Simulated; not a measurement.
# Ru2Ge2Tb, PBE: a self-consistent calculation at fixed positions

Program: an electronic-structure code (development build), plane waves with its own PAW datasets. The cell is a known structure type with other elements put in, then strained and with its atoms displaced. It was generated, and needn't be a real material.

## Input

Lengths are in Å, energies in eV and positions fractional. Keys for the starting density, mixing and convergence are left out.

```yaml
crystal:
  lattice:
    - [0.028709, 4.092477, -0.007088]
    - [4.175859, 0.028709, 0.07928]
    - [2.010101, 2.068835, -4.846042]
  atoms:
    - { symbol: Ru, position: [0.772279, 0.204965, 0.48971] }
    - { symbol: Ru, position: [0.227473, 0.757729, 0.512405] }
    - { symbol: Ge, position: [0.425085, 0.40386, 0.238144] }
    - { symbol: Ge, position: [0.675493, 0.580571, 0.736644] }
    - { symbol: Tb, position: [0.966347, 0.026689, 0.014172] }
kpoints:
  mp_grid: { grid: [5, 5, 4], shift: [0.5, 0.0, 0.0] }
magnetization:
  spin_polarized: false
scf:
  occupations: { method: fermi_dirac }
  lower_state_search: "off"
hamiltonian:
  pseudopotentials: { kind: paw }
  xc: pbe
basis:
  ecutwfc: 420
```

## Result

- Free energy: -30287.4956 eV per cell, -6057.4991 eV per atom (its zero depends on the PAW datasets)
- Energy extrapolated to zero smearing: -30287.0659 eV per cell
- Valence electrons: 79
- k-points at the start of the run: 51
- Spin: not polarised

Electrons near each atom are the smooth valence density's integral over a sphere (radii in Å: Ru 1.40, Ge 1.40, Tb 1.40). The spheres may overlap, only waves up to 11 Å⁻¹ are summed, and the values aren't ionic charges.

| Atom | Electrons |
|---|---|
| Ru 1 | 15.50 |
| Ru 2 | 15.61 |
| Ge 3 | 13.57 |
| Ge 4 | 13.88 |
| Tb 5 | 16.93 |

Long-wave Fourier components of the smooth valence density, as its integral over the cell times exp(-iG·r), in electrons:

| h k l | d, Å | Re | Im |
|---|---|---|---|
| 0 0 1 | 4.880 | -11.0 | -1.20 |
| 0 1 0 | 3.891 | -1.24 | -2.79 |
| 0 1 1 | 3.786 | -3.55 | -5.55 |
| 1 0 1 | 3.779 | -3.01 | 5.29 |
| 1 0 0 | 3.769 | 1.95 | 7.64 |
| 1 1 1 | 2.942 | 10.9 | -6.17 |
| 1 -1 0 | 2.902 | 9.98 | -0.33 |
| 0 1 -1 | 2.614 | 18.2 | -1.31 |
| 1 0 2 | 2.551 | 22.4 | -1.62 |
| 1 1 0 | 2.547 | 30.1 | 1.35 |
| 1 0 -1 | 2.542 | 17.6 | -1.83 |
| 1 -1 1 | 2.526 | 28.9 | -0.12 |
| 0 1 2 | 2.520 | 28.8 | 0.17 |
| 1 1 2 | 2.494 | 21.4 | 0.82 |

This state isn't known to be the ground state.
